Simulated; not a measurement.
# Hf2Si2Te2Lu3Zn3, a composed functional: a self-consistent calculation at fixed positions

Program: an electronic-structure code (development build), plane waves with its own PAW datasets. The cell is a stack of two films. It was generated, and needn't be a real material.

## Input

Lengths are in Å, energies in eV and positions fractional. Keys for the starting density, mixing and convergence are left out.

```yaml
crystal:
  lattice:
    - [3.546306, 0.002997, -0.027967]
    - [0.002997, 3.561014, -0.007159]
    - [-0.162025, -0.041477, 20.242938]
  atoms:
    - { symbol: Hf, position: [0.585408, 0.269849, 0.352464] }
    - { symbol: Hf, position: [0.096867, 0.718817, 0.139109] }
    - { symbol: Si, position: [0.049916, 0.221194, 0.247499] }
    - { symbol: Si, position: [0.584524, 0.70433, 0.245916] }
    - { symbol: Te, position: [0.60746, 0.186845, 0.071986] }
    - { symbol: Te, position: [0.051959, 0.751641, 0.422387] }
    - { symbol: Lu, position: [0.495719, 0.35388, 0.530964] }
    - { symbol: Lu, position: [0.507627, 0.359808, 0.698576] }
    - { symbol: Lu, position: [0.527885, 0.370253, 0.84766] }
    - { symbol: Zn, position: [0.028118, 0.821914, 0.615278] }
    - { symbol: Zn, position: [0.018589, 0.836828, 0.770524] }
    - { symbol: Zn, position: [0.994013, 0.847297, 0.930574] }
kpoints:
  mp_grid: { grid: [5, 5, 1], shift: [0.0, 0.5, 0.0] }
magnetization:
  spin_polarized: false
scf:
  occupations: { method: cold, width: 0.2313 }
  lower_state_search: "off"
hamiltonian:
  pseudopotentials: { kind: paw }
  xc: { exchange: r2scan, correlation: pbesol }
basis:
  ecutwfc: 500
```

## Result

- Free energy: -101044.1807 eV per cell, -8420.3484 eV per atom (its zero depends on the PAW datasets)
- Energy extrapolated to zero smearing: -101044.1748 eV per cell
- Valence electrons: 203
- k-points at the start of the run: 13
- Spin: not polarised

Electrons near each atom are the smooth valence density's integral over a sphere (radii in Å: Hf 1.40, Si 1.40, Te 1.40, Lu 1.40, Zn 1.40). The spheres may overlap, only waves up to 11 Å⁻¹ are summed, and the values aren't ionic charges.

| Atom | Electrons |
|---|---|
| Hf 1 | 24.11 |
| Hf 2 | 24.06 |
| Si 3 | 3.67 |
| Si 4 | 3.70 |
| Te 5 | 14.37 |
| Te 6 | 14.41 |
| Lu 7 | 22.83 |
| Lu 8 | 22.90 |
| Lu 9 | 22.87 |
| Zn 10 | 11.35 |
| Zn 11 | 11.49 |
| Zn 12 | 11.05 |

Long-wave Fourier components of the smooth valence density, as its integral over the cell times exp(-iG·r), in electrons:

| h k l | d, Å | Re | Im |
|---|---|---|---|
| 0 0 1 | 20.241 | -13.0 | 10.8 |
| 0 0 2 | 10.120 | -8.14 | -0.93 |
| 0 0 3 | 6.747 | -14.5 | -26.4 |
| 0 0 4 | 5.060 | -40.4 | -9.81 |
| 0 0 5 | 4.048 | -23.8 | 26.2 |
| 0 1 0 | 3.561 | -24.2 | -18.7 |
| 1 0 0 | 3.546 | -27.2 | 3.81 |
| 0 1 -1 | 3.510 | 1.65 | 29.1 |
| 0 1 1 | 3.505 | 23.4 | 6.70 |
| 1 0 -1 | 3.502 | 19.9 | 17.1 |
| 1 0 1 | 3.483 | 19.3 | -17.6 |
| 0 0 6 | 3.373 | 12.9 | -22.6 |
| 0 1 -2 | 3.363 | -12.3 | 3.49 |
| 1 0 -2 | 3.363 | 20.1 | 14.5 |

This state isn't known to be the ground state.
